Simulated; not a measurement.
# P2K4Be, BLYP: a self-consistent calculation at fixed positions

Program: an electronic-structure code (development build), plane waves with its own PAW datasets. The cell is strained, with displaced atoms. It was generated, and needn't be a real material.

## Input

Lengths are in Å, energies in eV and positions fractional. Keys for the starting density, mixing and convergence are left out.

```yaml
crystal:
  lattice:
    - [5.495727, 0.049261, -0.087906]
    - [-2.705202, 4.722393, 0.012679]
    - [-0.160227, -3.218817, 8.357818]
  atoms:
    - { symbol: P, position: [0.08294, 0.143457, 0.226009] }
    - { symbol: P, position: [0.920439, 0.838136, 0.761029] }
    - { symbol: K, position: [0.387528, 0.770497, 0.134014] }
    - { symbol: K, position: [0.647999, 0.271889, 0.886724] }
    - { symbol: K, position: [0.244524, 0.437693, 0.636945] }
    - { symbol: K, position: [0.805476, 0.593093, 0.370931] }
    - { symbol: Be, position: [0.976344, 0.965549, 0.990766] }
kpoints:
  mp_grid: { grid: [4, 4, 2], shift: [0.5, 0.5, 0.0] }
magnetization:
  spin_polarized: false
scf:
  occupations: { method: fermi_dirac }
  lower_state_search: "off"
hamiltonian:
  pseudopotentials: { kind: paw }
  xc: blyp
basis:
  ecutwfc: 420
```

## Result

- Free energy: -7789.8569 eV per cell, -1112.8367 eV per atom (its zero depends on the PAW datasets)
- Energy extrapolated to zero smearing: -7789.8567 eV per cell
- Valence electrons: 48
- k-points at the start of the run: 16
- Spin: not polarised

Electrons near each atom are the smooth valence density's integral over a sphere (radii in Å: P 1.39, K 1.40, Be 1.31). The spheres may overlap, only waves up to 11 Å⁻¹ are summed, and the values aren't ionic charges.

| Atom | Electrons |
|---|---|
| P 1 | 4.52 |
| P 2 | 4.55 |
| K 3 | 7.87 |
| K 4 | 7.86 |
| K 5 | 7.85 |
| K 6 | 7.85 |
| Be 7 | 2.34 |

Long-wave Fourier components of the smooth valence density, as its integral over the cell times exp(-iG·r), in electrons:

| h k l | d, Å | Re | Im |
|---|---|---|---|
| 0 0 1 | 8.333 | 3.41 | -0.34 |
| 1 0 0 | 4.676 | 0.95 | 0.76 |
| 0 1 -1 | 4.674 | 1.40 | 0.72 |
| 1 -1 0 | 4.654 | 1.87 | -0.98 |
| 1 0 -1 | 4.525 | -5.73 | 1.37 |
| 0 1 0 | 4.419 | -6.59 | 1.58 |
| 1 -1 1 | 4.384 | -7.58 | 0.91 |
| 0 0 2 | 4.167 | -6.50 | -0.38 |
| 1 -1 -1 | 3.804 | -6.86 | -1.18 |
| 0 1 -2 | 3.803 | -6.70 | -0.19 |
| 1 0 1 | 3.742 | -6.05 | 0.89 |
| 1 0 -2 | 3.520 | 16.2 | -0.68 |
| 0 1 1 | 3.421 | 15.4 | -2.98 |
| 1 -1 2 | 3.396 | 14.8 | -1.96 |

This state isn't known to be the ground state.
